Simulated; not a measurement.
# YbS2Rb, PBE: a self-consistent calculation at fixed positions

Program: an electronic-structure code (development build), plane waves with its own PAW datasets. The cell is a known structure type with other elements put in, then strained and with its atoms displaced. It was generated, and needn't be a real material.

## Input

Lengths are in Å, energies in eV and positions fractional. Keys for the starting density, mixing and convergence are left out.

```yaml
crystal:
  lattice:
    - [2.036929, 3.522757, -0.010574]
    - [-2.02568, 3.516262, -0.00087]
    - [-2.047564, 1.157572, 7.589839]
  atoms:
    - { symbol: Yb, position: [0.485856, 0.97024, 0.482843] }
    - { symbol: S, position: [0.240694, 0.531137, 0.703831] }
    - { symbol: S, position: [0.732185, 0.4801, 0.278755] }
    - { symbol: Rb, position: [0.877916, 0.083072, 0.991927] }
kpoints:
  mp_grid: { grid: [5, 5, 3], shift: [0.0, 0.0, 0.5] }
magnetization:
  spin_polarized: false
scf:
  occupations: { method: gaussian, width: 0.0698 }
  lower_state_search: "off"
hamiltonian:
  pseudopotentials: { kind: paw }
  xc: pbe
basis:
  ecutwfc: 420
```

## Result

- Free energy: -18872.3064 eV per cell, -4718.0766 eV per atom (its zero depends on the PAW datasets)
- Energy extrapolated to zero smearing: -18872.2983 eV per cell
- Valence electrons: 45
- k-points at the start of the run: 38
- Spin: not polarised

Electrons near each atom are the smooth valence density's integral over a sphere (radii in Å: Yb 1.40, S 1.32, Rb 1.40). The spheres may overlap, only waves up to 11 Å⁻¹ are summed, and the values aren't ionic charges.

| Atom | Electrons |
|---|---|
| Yb 1 | 21.90 |
| S 2 | 5.29 |
| S 3 | 5.33 |
| Rb 4 | 7.52 |

Long-wave Fourier components of the smooth valence density, as the integral over the cell of the density times exp(-iG·r), in electrons:

| h k l | d, Å | Re | Im |
|---|---|---|---|
| 0 0 1 | 7.587 | -16.9 | -2.13 |
| 0 0 2 | 3.793 | 16.7 | 3.76 |
| 1 1 0 | 3.480 | -10.9 | -3.57 |
| 1 0 0 | 3.479 | -14.2 | 1.87 |
| 0 1 1 | 3.474 | -12.0 | -7.37 |
| 1 0 -1 | 3.371 | 14.8 | 2.63 |
| 1 1 1 | 3.359 | 14.3 | 7.26 |
| 0 1 0 | 3.355 | 14.9 | 1.09 |
| 1 1 -1 | 2.998 | 25.1 | 3.52 |
| 0 1 2 | 2.993 | 23.9 | 5.07 |
| 1 0 1 | 2.988 | 24.1 | 6.95 |
| 1 0 -2 | 2.794 | -10.3 | 4.27 |
| 1 1 2 | 2.780 | -8.95 | -5.91 |
| 0 1 -1 | 2.778 | -10.6 | -3.46 |

This state isn't known to be the ground state.
